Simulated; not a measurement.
# EuS2Rb, a composed functional +U: a self-consistent calculation at fixed positions

Program: an electronic-structure code (development build), plane waves with its own PAW datasets. The cell is a known structure type with other elements put in, at an estimated volume. It was generated, and needn't be a real material.

## Input

Lengths are in Å, energies in eV and positions fractional. Keys for the starting density, mixing and convergence are left out.

```yaml
crystal:
  lattice:
    - [4.082641, 0.0, 0.0]
    - [-2.04132, 3.535672, 0.0]
    - [0.0, -2.357111, 7.707602]
  atoms:
    - { symbol: Eu, position: [0.5, 0.0, 0.5] }
    - { symbol: S, position: [0.2311, 0.4622, 0.6933] }
    - { symbol: S, position: [0.7689, 0.5378, 0.3067] }
    - { symbol: Rb, position: [0.0, 0.0, 0.0] }
kpoints:
  mp_grid: { grid: [5, 5, 3], shift: [0.0, 0.0, 0.5] }
magnetization:
  spin_polarized: false
scf:
  occupations: { method: fermi_dirac }
hamiltonian:
  pseudopotentials: { kind: paw }
  xc: { exchange: { rpw86: 0.78, rpbe: 0.22 }, correlation: pbe }
  hubbard:
    projectors: all-electron-ortho-atomic
    sites: [{ species: Eu, l: f, u: 5.96, j: 0.51 }]
basis:
  ecutwfc: 420
```

## Result

- Free energy: -13943.3668 eV per cell, -3485.8417 eV per atom (its zero depends on the PAW datasets)
- Energy extrapolated to zero smearing: -13943.3668 eV per cell
- Valence electrons: 38
- k-points at the start of the run: 38 (the crystal's symmetry wasn't imposed)
- Spin: not polarised

Electrons near each atom are the smooth valence density's integral over a sphere (radii in Å: Eu 1.40, S 1.32, Rb 1.40). The spheres may overlap, only waves up to 11 Å⁻¹ are summed, and the values aren't ionic charges.

| Atom | Electrons |
|---|---|
| Eu 1 | 14.60 |
| S 2 | 5.41 |
| S 3 | 5.41 |
| Rb 4 | 7.48 |

Eigenvalues of the Hubbard occupation matrices (for one spin):

- Eu 1 4f: 0.00 0.02 0.02 0.03 1.00 1.00 1.00

Long-wave Fourier components of the smooth valence density, as its integral over the cell times exp(-iG·r), in electrons:

| h k l | d, Å | Re | Im |
|---|---|---|---|
| 0 0 1 | 7.708 | -11.2 | 0.00 |
| 0 0 2 | 3.854 | 11.1 | 0.00 |
| 0 1 -1 | 3.495 | -4.91 | 0.00 |
| 1 0 0 | 3.495 | -4.91 | 0.00 |
| 1 -1 0 | 3.495 | -4.91 | 0.00 |
| 0 1 0 | 3.381 | 8.92 | 0.00 |
| 1 0 -1 | 3.381 | 8.92 | 0.00 |
| 1 -1 1 | 3.381 | 8.92 | 0.00 |
| 1 0 1 | 3.016 | 18.7 | 0.00 |
| 1 -1 -1 | 3.016 | 18.7 | 0.00 |
| 0 1 -2 | 3.016 | 18.7 | 0.00 |
| 0 1 1 | 2.809 | -2.44 | 0.00 |
| 1 0 -2 | 2.809 | -2.44 | 0.00 |
| 1 -1 2 | 2.809 | -2.44 | 0.00 |

This state isn't known to be the ground state.
